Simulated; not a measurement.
# Sb2CoSiO6, BLYP: a self-consistent calculation at fixed positions

Program: an electronic-structure code (development build), plane waves with its own PAW datasets. The cell is a known structure type with other elements put in, at an estimated volume. It was generated, and needn't be a real material.

## Input

Lengths are in Å, energies in eV and positions fractional. Keys for the starting density, mixing and convergence are left out.

```yaml
crystal:
  lattice:
    - [0.0, 3.6933191, 3.6933191]
    - [3.6933191, 0.0, 3.6933191]
    - [3.6933191, 3.6933191, 0.0]
  atoms:
    - { symbol: Sb, position: [0.25, 0.25, 0.25] }
    - { symbol: Sb, position: [0.75, 0.75, 0.75] }
    - { symbol: Co, position: [0.5, 0.5, 0.5] }
    - { symbol: Si, position: [0.0, 0.0, 0.0] }
    - { symbol: O, position: [0.7628, 0.2372, 0.2372] }
    - { symbol: O, position: [0.2372, 0.7628, 0.2372] }
    - { symbol: O, position: [0.2372, 0.7628, 0.7628] }
    - { symbol: O, position: [0.7628, 0.2372, 0.7628] }
    - { symbol: O, position: [0.2372, 0.2372, 0.7628] }
    - { symbol: O, position: [0.7628, 0.7628, 0.2372] }
kpoints:
  mp_grid: { grid: [4, 4, 4], shift: [0.0, 0.0, 0.0] }
magnetization:
  spin_polarized: false
scf:
  occupations: { method: fermi_dirac }
  lower_state_search: "off"
hamiltonian:
  pseudopotentials: { kind: paw }
  xc: blyp
basis:
  ecutwfc: 420
```

## Result

- Free energy: -22188.1199 eV per cell, -2218.8120 eV per atom (its zero depends on the PAW datasets)
- Energy extrapolated to zero smearing: -22188.0671 eV per cell
- Valence electrons: 87
- k-points at the start of the run: 8
- Spin: not polarised

Electrons near each atom are the smooth valence density's integral over a sphere (radii in Å: Sb 1.40, Co 1.39, Si 1.40, O 0.95). The spheres may overlap, only waves up to 11 Å⁻¹ are summed, and the values aren't ionic charges.

| Atom | Electrons |
|---|---|
| Sb 1 | 12.69 |
| Sb 2 | 12.69 |
| Co 3 | 17.61 |
| Si 4 | 6.99 |
| O 5 | 5.81 |
| O 6 | 5.81 |
| O 7 | 5.81 |
| O 8 | 5.81 |
| O 9 | 5.81 |
| O 10 | 5.81 |

Long-wave Fourier components of the smooth valence density, as its integral over the cell times exp(-iG·r), in electrons:

| h k l | d, Å | Re | Im |
|---|---|---|---|
| 0 1 0 | 4.265 | -9.86 | 0.00 |
| 1 0 0 | 4.265 | -9.86 | 0.00 |
| 0 0 1 | 4.265 | -9.86 | 0.00 |
| 1 1 1 | 4.265 | -9.86 | 0.00 |
| 1 1 0 | 3.693 | 5.09 | 0.00 |
| 0 1 1 | 3.693 | 5.09 | 0.00 |
| 1 0 1 | 3.693 | 5.09 | 0.00 |
| 1 -1 0 | 2.612 | 19.8 | 0.00 |
| 0 1 -1 | 2.612 | 19.8 | 0.00 |
| 1 0 -1 | 2.612 | 19.8 | 0.00 |
| 1 2 1 | 2.612 | 19.8 | 0.00 |
| 2 1 1 | 2.612 | 19.8 | 0.00 |
| 1 1 2 | 2.612 | 19.8 | 0.00 |
| 0 2 1 | 2.227 | -10.8 | 0.00 |

This state isn't known to be the ground state.
